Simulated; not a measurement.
# CaSe, HSE06 with spin-orbit coupling: a self-consistent calculation at fixed positions

Program: an electronic-structure code (development build), plane waves with its own PAW datasets. The cell is a known structure type with other elements put in, at an estimated volume. It was generated, and needn't be a real material.

## Input

Lengths are in Å, energies in eV and positions fractional. Keys for the starting density, mixing and convergence are left out.

```yaml
crystal:
  lattice:
    - [0.0, 3.015497, 3.015497]
    - [3.015497, 0.0, 3.015497]
    - [3.015497, 3.015497, 0.0]
  atoms:
    - { symbol: Ca, position: [0.0, 0.0, 0.0] }
    - { symbol: Se, position: [0.5, 0.5, 0.5] }
kpoints:
  mp_grid: { grid: [3, 3, 3], shift: [0, 0, 0] }
magnetization:
  noncollinear: true
  spin_orbit: true
scf:
  occupations: { method: methfessel_paxton, width: 0.0686 }
hamiltonian:
  pseudopotentials: { kind: paw_fr }
  xc: hse06
basis:
  ecutwfc: 420
```

## Result

The hybrid ran on the mesh above. Its free energy and density were then corrected to a 5×5×5 mesh, by adding the change that a PBE run showed between the two meshes.

- Free energy: -7291.6314 eV per cell, -3645.8157 eV per atom (its zero depends on the PAW datasets)
- Valence electrons: 26
- k-points at the start of the run: 4
- Spin: spinor wavefunctions, with every site's spin moment under 0.01 μB

Electrons near each atom are the smooth valence density's integral over a sphere (radii in Å: Ca 1.40, Se 1.40). The spheres may overlap, only waves up to 11 Å⁻¹ are summed, and the values aren't ionic charges.

| Atom | Electrons |
|---|---|
| Ca 1 | 8.33 |
| Se 2 | 15.13 |

Long-wave Fourier components of the smooth valence density, as its integral over the cell times exp(-iG·r), in electrons:

| h k l | d, Å | Re | Im |
|---|---|---|---|
| 0 0 1 | 3.482 | -5.77 | 0.00 |
| 0 1 0 | 3.482 | -5.77 | 0.00 |
| 1 0 0 | 3.482 | -5.77 | 0.00 |
| 1 1 1 | 3.482 | -5.77 | 0.00 |
| 0 1 1 | 3.015 | 16.6 | 0.00 |
| 1 0 1 | 3.015 | 16.6 | 0.00 |
| 1 1 0 | 3.015 | 16.6 | 0.00 |
| 0 1 -1 | 2.132 | 12.2 | 0.00 |
| 1 0 -1 | 2.132 | 12.2 | 0.00 |
| 1 1 2 | 2.132 | 12.2 | 0.00 |
| 1 2 1 | 2.132 | 12.2 | 0.00 |
| 1 -1 0 | 2.132 | 12.2 | 0.00 |
| 2 1 1 | 2.132 | 12.2 | 0.00 |
| 0 1 2 | 1.818 | -3.88 | 0.00 |

This state isn't known to be the ground state.
